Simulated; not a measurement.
# Ga4Sr4Sn4, PBE: a self-consistent calculation at fixed positions

Program: an electronic-structure code (development build), plane waves with its own PAW datasets. The cell is strained, with displaced atoms. It was generated, and needn't be a real material.

## Input

Lengths are in Å, energies in eV and positions fractional. Keys for the starting density, mixing and convergence are left out.

```yaml
crystal:
  lattice:
    - [4.598845, 0.011865, 0.03716]
    - [-2.289147, 3.939407, -0.060329]
    - [0.152361, -0.197659, 18.744437]
  atoms:
    - { symbol: Ga, position: [0.317223, 0.669982, 0.16189] }
    - { symbol: Ga, position: [0.661106, 0.273159, 0.666274] }
    - { symbol: Ga, position: [0.307017, 0.629674, 0.333174] }
    - { symbol: Ga, position: [0.69871, 0.38987, 0.845018] }
    - { symbol: Sr, position: [0.009614, 0.966578, 0.001212] }
    - { symbol: Sr, position: [0.987844, 0.023736, 0.513101] }
    - { symbol: Sn, position: [0.3154, 0.659886, 0.617038] }
    - { symbol: Sn, position: [0.684874, 0.363324, 0.111526] }
    - { symbol: Sn, position: [0.31481, 0.671476, 0.889995] }
    - { symbol: Sn, position: [0.689101, 0.322081, 0.37358] }
    - { symbol: Sr, position: [0.992347, 0.043565, 0.264519] }
    - { symbol: Sr, position: [0.003107, 0.983753, 0.746338] }
kpoints:
  mp_grid: { grid: [5, 5, 1], shift: [0.0, 0.5, 0.0] }
magnetization:
  spin_polarized: false
scf:
  occupations: { method: fermi_dirac }
  lower_state_search: "off"
hamiltonian:
  pseudopotentials: { kind: paw }
  xc: pbe
basis:
  ecutwfc: 420
```

## Result

- Free energy: -53410.6633 eV per cell, -4450.8886 eV per atom (its zero depends on the PAW datasets)
- Energy extrapolated to zero smearing: -53410.6239 eV per cell
- Valence electrons: 148
- k-points at the start of the run: 13
- Spin: not polarised

Electrons near each atom are the smooth valence density's integral over a sphere (radii in Å: Ga 1.40, Sr 1.40, Sn 1.40). The spheres may overlap, only waves up to 11 Å⁻¹ are summed, and the values aren't ionic charges.

| Atom | Electrons |
|---|---|
| Ga 1 | 11.91 |
| Ga 2 | 12.02 |
| Ga 3 | 12.10 |
| Ga 4 | 11.95 |
| Sr 5 | 8.04 |
| Sr 6 | 8.01 |
| Sn 7 | 12.39 |
| Sn 8 | 12.30 |
| Sn 9 | 12.34 |
| Sn 10 | 12.37 |
| Sr 11 | 8.21 |
| Sr 12 | 8.12 |

Long-wave Fourier components of the smooth valence density, as its integral over the cell times exp(-iG·r), in electrons:

| h k l | d, Å | Re | Im |
|---|---|---|---|
| 0 0 1 | 18.739 | 1.32 | -0.26 |
| 0 0 2 | 9.370 | -16.8 | 0.01 |
| 0 0 3 | 6.247 | 7.31 | 4.70 |
| 0 0 4 | 4.685 | -40.9 | -5.25 |
| 1 0 0 | 3.982 | -8.28 | -0.15 |
| 1 -1 0 | 3.963 | -21.9 | 1.83 |
| 0 1 0 | 3.945 | -19.0 | -0.24 |
| 1 0 1 | 3.898 | -7.90 | 0.16 |
| 1 -1 1 | 3.897 | 10.6 | -7.29 |
| 1 0 -1 | 3.893 | 6.57 | 0.58 |
| 0 1 -1 | 3.877 | -8.87 | 1.88 |
| 1 -1 -1 | 3.858 | -8.89 | -7.11 |
| 0 1 1 | 3.844 | -1.07 | 9.52 |
| 0 0 5 | 3.748 | -11.0 | 4.63 |

This state isn't known to be the ground state.
